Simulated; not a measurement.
# S4Fe2K2, a composed functional: a self-consistent calculation at fixed positions

Program: an electronic-structure code (development build), plane waves with its own PAW datasets. The cell is strained, with displaced atoms. It was generated, and needn't be a real material.

## Input

Lengths are in Å, energies in eV and positions fractional. Keys for the starting density, mixing and convergence are left out.

```yaml
crystal:
  lattice:
    - [3.386588, 5.49551, -0.067319]
    - [3.515148, -5.57586, -0.019089]
    - [2.084178, -0.002221, -4.872219]
  atoms:
    - { symbol: S, position: [0.266215, 0.067137, 0.921527] }
    - { symbol: S, position: [0.900915, 0.678702, 0.62428] }
    - { symbol: S, position: [0.692076, 0.913063, 0.112078] }
    - { symbol: S, position: [0.079642, 0.336524, 0.37942] }
    - { symbol: Fe, position: [0.981897, 0.021313, 0.731182] }
    - { symbol: Fe, position: [0.018167, 0.003367, 0.242598] }
    - { symbol: K, position: [0.36569, 0.652558, 0.731592] }
    - { symbol: K, position: [0.633296, 0.341222, 0.252073] }
kpoints:
  mp_grid: { grid: [2, 2, 3], shift: [0, 0, 0] }
magnetization:
  spin_polarized: false
scf:
  occupations: { method: fermi_dirac }
hamiltonian:
  pseudopotentials: { kind: paw }
  xc: { exchange: pbe, correlation: pbe, exx: { coeff: 0.13 } }
basis:
  ecutwfc: 420
```

## Result

The hybrid ran on the mesh above. Its free energy and density were then corrected to a 4×3×4 mesh, by adding the change that a PBE run showed between the two meshes.

- Free energy: -15648.8478 eV per cell, -1956.1060 eV per atom (its zero depends on the PAW datasets)
- Valence electrons: 74
- k-points at the start of the run: 8
- Spin: not polarised

Electrons near each atom are the smooth valence density's integral over a sphere (radii in Å: S 1.32, Fe 1.40, K 1.40). The spheres may overlap, only waves up to 11 Å⁻¹ are summed, and the values aren't ionic charges.

| Atom | Electrons |
|---|---|
| S 1 | 5.74 |
| S 2 | 5.29 |
| S 3 | 5.41 |
| S 4 | 5.32 |
| Fe 5 | 16.12 |
| Fe 6 | 16.44 |
| K 7 | 7.84 |
| K 8 | 7.83 |

Long-wave Fourier components of the smooth valence density, as its integral over the cell times exp(-iG·r), in electrons:

| h k l | d, Å | Re | Im |
|---|---|---|---|
| 0 1 0 | 5.542 | 24.2 | -1.60 |
| 1 -1 0 | 5.534 | 27.5 | 2.53 |
| 1 0 0 | 5.424 | 24.5 | 0.23 |
| 0 0 1 | 4.846 | -1.03 | -0.88 |
| 0 1 1 | 4.517 | -3.88 | -0.99 |
| 1 0 1 | 4.483 | 1.02 | -0.03 |
| 1 -1 1 | 3.662 | -6.55 | -0.94 |
| 1 -1 -1 | 3.629 | 7.51 | -1.74 |
| 1 1 1 | 3.332 | -0.41 | 0.01 |
| 1 -2 0 | 3.220 | 31.4 | 2.33 |
| 1 1 0 | 3.155 | 25.2 | -2.38 |
| 2 -1 0 | 3.151 | 29.3 | 0.92 |
| 0 1 -1 | 3.142 | 15.0 | 0.31 |
| 1 0 -1 | 3.110 | -10.8 | -0.83 |

This state isn't known to be the ground state.
